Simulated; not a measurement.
# Sr2CdN2, Hartree-Fock: a self-consistent calculation at fixed positions

Program: an electronic-structure code (development build), plane waves with its own PAW datasets. The cell is a known structure type with other elements put in, then strained and with its atoms displaced. It was generated, and needn't be a real material.

## Input

Lengths are in Å, energies in eV and positions fractional. Keys for the starting density, mixing and convergence are left out.

```yaml
crystal:
  lattice:
    - [0.03486, 4.184976, 0.010931]
    - [4.036222, 0.03486, 0.036152]
    - [1.974917, 2.091587, -6.75894]
  atoms:
    - { symbol: Sr, position: [0.341468, 0.34435, 0.303108] }
    - { symbol: Sr, position: [0.692316, 0.650949, 0.668133] }
    - { symbol: Cd, position: [0.96785, 0.966143, 0.012829] }
    - { symbol: "N", position: [0.15079, 0.142317, 0.710386] }
    - { symbol: "N", position: [0.906532, 0.919973, 0.280946] }
kpoints:
  mp_grid: { grid: [3, 3, 2], shift: [0, 0, 0] }
magnetization:
  spin_polarized: false
scf:
  occupations: { method: fermi_dirac, width: 0.0593 }
hamiltonian:
  pseudopotentials: { kind: paw }
  xc: hf
basis:
  ecutwfc: 420
```

## Result

The hybrid ran on the mesh above. Its free energy and density were then corrected to a 5×5×3 mesh, by adding the change that a PBE run showed between the two meshes.

- Free energy: -15956.6942 eV per cell, -3191.3388 eV per atom (its zero depends on the PAW datasets)
- Valence electrons: 50
- k-points at the start of the run: 10
- Spin: not polarised

Electrons near each atom are the smooth valence density's integral over a sphere (radii in Å: Sr 1.40, Cd 1.40, N 1.02). The spheres may overlap, only waves up to 11 Å⁻¹ are summed, and the values aren't ionic charges.

| Atom | Electrons |
|---|---|
| Sr 1 | 7.97 |
| Sr 2 | 7.95 |
| Cd 3 | 19.30 |
| N 4 | 4.72 |
| N 5 | 4.89 |

Long-wave Fourier components of the smooth valence density, as its integral over the cell times exp(-iG·r), in electrons:

| h k l | d, Å | Re | Im |
|---|---|---|---|
| 0 0 1 | 6.782 | 9.12 | -2.07 |
| 1 0 0 | 4.004 | 16.2 | 2.62 |
| 1 0 1 | 3.993 | 12.5 | 1.32 |
| 0 1 0 | 3.887 | 15.0 | 1.90 |
| 0 1 1 | 3.849 | 13.2 | 0.72 |
| 0 0 2 | 3.391 | -0.15 | -3.98 |
| 1 0 -1 | 3.079 | 16.5 | 3.23 |
| 1 0 2 | 3.063 | 15.9 | 2.13 |
| 0 1 -1 | 3.038 | 16.6 | 4.51 |
| 0 1 2 | 2.984 | 15.6 | 3.46 |
| 1 1 1 | 2.929 | 27.6 | 2.08 |
| 1 -1 0 | 2.881 | 28.5 | -1.07 |
| 1 1 0 | 2.706 | 8.15 | 5.22 |
| 1 1 2 | 2.673 | 5.96 | 3.88 |

This state isn't known to be the ground state.
